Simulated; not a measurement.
# Zn7Sr4Sb8, r2SCAN: a self-consistent calculation at fixed positions

Program: an electronic-structure code (development build), plane waves with its own PAW datasets. The cell is a crystal's, with a point defect. It was generated, and needn't be a real material.

## Input

Lengths are in Å, energies in eV and positions fractional. Keys for the starting density, mixing and convergence are left out.

```yaml
crystal:
  lattice:
    - [6.725137, 3.902283, -0.067361]
    - [-4.4133, 7.683105, -0.170242]
    - [2.27447, 3.712175, 7.58576]
  atoms:
    - { symbol: Zn, position: [0.303643, 0.834214, 0.638641] }
    - { symbol: Zn, position: [0.343353, 0.320722, 0.634905] }
    - { symbol: Zn, position: [0.855549, 0.073064, 0.606912] }
    - { symbol: Zn, position: [0.87239, 0.602964, 0.65518] }
    - { symbol: Zn, position: [0.137751, 0.440656, 0.363246] }
    - { symbol: Zn, position: [0.615442, 0.631879, 0.432347] }
    - { symbol: Zn, position: [0.648164, 0.208896, 0.384738] }
    - { symbol: Sr, position: [0.010741, 0.987567, 0.009955] }
    - { symbol: Sr, position: [0.987918, 0.46866, 0.037163] }
    - { symbol: Sr, position: [0.509463, 0.791077, 0.970969] }
    - { symbol: Sr, position: [0.485428, 0.230879, 0.998437] }
    - { symbol: Sb, position: [0.017068, 0.170059, 0.263515] }
    - { symbol: Sb, position: [0.015698, 0.675937, 0.285786] }
    - { symbol: Sb, position: [0.57272, 0.912033, 0.277147] }
    - { symbol: Sb, position: [0.472278, 0.430213, 0.276615] }
    - { symbol: Sb, position: [0.447029, 0.578469, 0.743459] }
    - { symbol: Sb, position: [0.44471, 0.051183, 0.750093] }
    - { symbol: Sb, position: [0.965775, 0.302242, 0.753199] }
    - { symbol: Sb, position: [0.98774, 0.789365, 0.725625] }
kpoints:
  mp_grid: { grid: [3, 2, 3], shift: [0.5, 0.0, 0.0] }
magnetization:
  spin_polarized: false
scf:
  occupations: { method: fermi_dirac }
  lower_state_search: "off"
hamiltonian:
  pseudopotentials: { kind: paw }
  xc: r2scan
basis:
  ecutwfc: 500
```

## Result

- Free energy: -89499.4108 eV per cell, -4710.4953 eV per atom (its zero depends on the PAW datasets)
- Energy extrapolated to zero smearing: -89499.2996 eV per cell
- Valence electrons: 244
- k-points at the start of the run: 10
- Spin: not polarised

Electrons near each atom are the smooth valence density's integral over a sphere (radii in Å: Zn 1.40, Sr 1.40, Sb 1.40). The spheres may overlap, only waves up to 11 Å⁻¹ are summed, and the values aren't ionic charges.

| Atom | Electrons |
|---|---|
| Zn 1 | 11.47 |
| Zn 2 | 11.20 |
| Zn 3 | 11.07 |
| Zn 4 | 11.42 |
| Zn 5 | 11.44 |
| Zn 6 | 11.31 |
| Zn 7 | 11.15 |
| Sr 8 | 8.10 |
| Sr 9 | 8.07 |
| Sr 10 | 8.09 |
| Sr 11 | 8.02 |
| Sb 12 | 13.29 |
| Sb 13 | 13.27 |
| Sb 14 | 13.15 |
| Sb 15 | 13.30 |
| Sb 16 | 13.32 |
| Sb 17 | 13.35 |
| Sb 18 | 13.22 |
| Sb 19 | 13.52 |

Long-wave Fourier components of the smooth valence density, as its integral over the cell times exp(-iG·r), in electrons:

| h k l | d, Å | Re | Im |
|---|---|---|---|
| 0 1 0 | 8.595 | -10.3 | -2.44 |
| 0 0 1 | 7.657 | -33.1 | 12.3 |
| 1 0 0 | 6.981 | -0.20 | 0.40 |
| 1 0 1 | 6.885 | 14.6 | -5.38 |
| 0 1 1 | 6.567 | 0.59 | 8.24 |
| 1 -1 0 | 5.715 | -1.46 | 10.6 |
| 1 1 1 | 5.710 | 7.26 | -5.48 |
| 1 1 0 | 5.164 | -6.86 | 8.48 |
| 0 1 -1 | 5.130 | 22.2 | -11.2 |
| 1 -1 1 | 5.090 | 11.9 | -6.74 |
| 1 0 -1 | 4.301 | -6.78 | -7.21 |
| 0 2 0 | 4.298 | -8.21 | -7.65 |
| 1 0 2 | 4.234 | -17.1 | -5.61 |
| 0 2 1 | 4.211 | 7.37 | 5.63 |

This state isn't known to be the ground state.
